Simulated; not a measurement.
# Mg2Na2Sb2, r2SCAN: a self-consistent calculation at fixed positions

Program: an electronic-structure code (development build), plane waves with its own PAW datasets. The cell matches entry 9008323 of the Crystallography Open Database, at 0.979 times its volume per atom.

## Input

Lengths are in Å, energies in eV and positions fractional. Keys for the starting density, mixing and convergence are left out.

```yaml
crystal:
  lattice:
    - [4.619878, 0.0, 0.0]
    - [0.0, 4.619878, 0.0]
    - [0.0, 0.0, 7.585616]
  atoms:
    - { symbol: Mg, position: [0.0, 0.0, 0.0] }
    - { symbol: Mg, position: [0.5, 0.5, 0.0] }
    - { symbol: Na, position: [0.5, 0.0, 0.63839] }
    - { symbol: Na, position: [0.0, 0.5, 0.36161] }
    - { symbol: Sb, position: [0.5, 0.0, 0.22429] }
    - { symbol: Sb, position: [0.0, 0.5, 0.77571] }
kpoints:
  mp_grid: { grid: [4, 4, 3], shift: [0.5, 0.5, 0.5] }
magnetization:
  spin_polarized: false
scf:
  occupations: { method: fermi_dirac }
  lower_state_search: "off"
hamiltonian:
  pseudopotentials: { kind: paw }
  xc: r2scan
basis:
  ecutwfc: 500
```

## Result

- Free energy: -19832.3090 eV per cell, -3305.3848 eV per atom (its zero depends on the PAW datasets)
- Energy extrapolated to zero smearing: -19832.3090 eV per cell
- Valence electrons: 68
- k-points at the start of the run: 6
- Spin: not polarised

Electrons near each atom are the smooth valence density's integral over a sphere (radii in Å: Mg 1.40, Na 1.40, Sb 1.40). The spheres may overlap, only waves up to 11 Å⁻¹ are summed, and the values aren't ionic charges.

| Atom | Electrons |
|---|---|
| Mg 1 | 8.93 |
| Mg 2 | 8.93 |
| Na 3 | 8.19 |
| Na 4 | 8.19 |
| Sb 5 | 13.26 |
| Sb 6 | 13.26 |

Long-wave Fourier components of the smooth valence density, as its integral over the cell times exp(-iG·r), in electrons:

| h k l | d, Å | Re | Im |
|---|---|---|---|
| 0 0 1 | 7.586 | 12.1 | 0.00 |
| 0 1 1 | 3.946 | 0.00 | -10.4 |
| 0 1 -1 | 3.946 | 0.00 | 10.4 |
| 1 0 1 | 3.946 | 0.00 | 10.4 |
| 1 0 -1 | 3.946 | 0.00 | -10.4 |
| 0 0 2 | 3.793 | -7.08 | 0.00 |
| 1 1 0 | 3.267 | -18.2 | 0.00 |
| 1 -1 0 | 3.267 | -18.2 | 0.00 |
| 1 1 1 | 3.000 | 19.8 | 0.00 |
| 1 1 -1 | 3.000 | 19.8 | 0.00 |
| 1 -1 1 | 3.000 | 19.8 | 0.00 |
| 1 -1 -1 | 3.000 | 19.8 | 0.00 |
| 0 1 2 | 2.932 | 0.00 | -18.6 |
| 0 1 -2 | 2.932 | 0.00 | 18.6 |

This state isn't known to be the ground state.
